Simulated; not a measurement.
# Cu4Sn5Sm2, PBE: a self-consistent calculation at fixed positions

Program: an electronic-structure code (development build), plane waves with its own PAW datasets. The cell is strained, with displaced atoms. It was generated, and needn't be a real material.

## Input

Lengths are in Å, energies in eV and positions fractional. Keys for the starting density, mixing and convergence are left out.

```yaml
crystal:
  lattice:
    - [0.014894, 4.510429, 0.006931]
    - [4.521044, 0.014894, 0.013432]
    - [2.229967, 2.243052, -12.765989]
  atoms:
    - { symbol: Cu, position: [0.41221, 0.473108, 0.099691] }
    - { symbol: Sn, position: [0.135253, 0.155148, 0.689816] }
    - { symbol: Cu, position: [0.523581, 0.558507, 0.925112] }
    - { symbol: Sm, position: [0.713321, 0.681824, 0.632445] }
    - { symbol: Sm, position: [0.006939, 0.967862, 0.027843] }
    - { symbol: Sn, position: [0.275903, 0.80015, 0.424035] }
    - { symbol: Sn, position: [0.772916, 0.298717, 0.431336] }
    - { symbol: Sn, position: [0.432868, 0.863995, 0.218428] }
    - { symbol: Sn, position: [0.982074, 0.373981, 0.178944] }
    - { symbol: Cu, position: [0.112567, 0.624901, 0.801131] }
    - { symbol: Cu, position: [0.58149, 0.083804, 0.807785] }
kpoints:
  mp_grid: { grid: [4, 4, 2], shift: [0.5, 0.5, 0.5] }
magnetization:
  spin_polarized: false
scf:
  occupations: { method: fermi_dirac }
  lower_state_search: "off"
hamiltonian:
  pseudopotentials: { kind: paw }
  xc: pbe
basis:
  ecutwfc: 420
```

## Result

- Free energy: -73101.3962 eV per cell, -6645.5815 eV per atom (its zero depends on the PAW datasets)
- Energy extrapolated to zero smearing: -73100.5392 eV per cell
- Valence electrons: 178
- k-points at the start of the run: 16
- Spin: not polarised

Electrons near each atom are the smooth valence density's integral over a sphere (radii in Å: Cu 1.40, Sn 1.40, Sm 1.40). The spheres may overlap, only waves up to 11 Å⁻¹ are summed, and the values aren't ionic charges.

| Atom | Electrons |
|---|---|
| Cu 1 | 19.17 |
| Sn 2 | 12.37 |
| Cu 3 | 18.40 |
| Sm 4 | 13.70 |
| Sm 5 | 13.68 |
| Sn 6 | 12.25 |
| Sn 7 | 12.12 |
| Sn 8 | 12.34 |
| Sn 9 | 12.68 |
| Cu 10 | 18.36 |
| Cu 11 | 18.33 |

Long-wave Fourier components of the smooth valence density, as the integral over the cell of the density times exp(-iG·r), in electrons:

| h k l | d, Å | Re | Im |
|---|---|---|---|
| 0 0 1 | 12.776 | 28.4 | 16.7 |
| 0 0 2 | 6.388 | -12.8 | -1.63 |
| 0 1 0 | 4.456 | -17.2 | 11.1 |
| 0 1 1 | 4.447 | -20.9 | 5.38 |
| 1 0 0 | 4.444 | -15.8 | -9.26 |
| 1 0 1 | 4.439 | -22.2 | -9.23 |
| 0 0 3 | 4.259 | -22.4 | -29.1 |
| 0 1 -1 | 4.003 | -10.0 | -3.54 |
| 1 0 -1 | 3.991 | -6.27 | -12.4 |
| 0 1 2 | 3.983 | -17.7 | 8.97 |
| 1 0 2 | 3.981 | -9.24 | -3.15 |
| 0 1 -2 | 3.396 | -3.65 | -2.13 |
| 1 0 -2 | 3.387 | -1.40 | 19.2 |
| 1 0 3 | 3.377 | -6.73 | -11.0 |

This state isn't known to be the ground state. Spin polarisation was switched off, and a magnetic state may lie much lower.
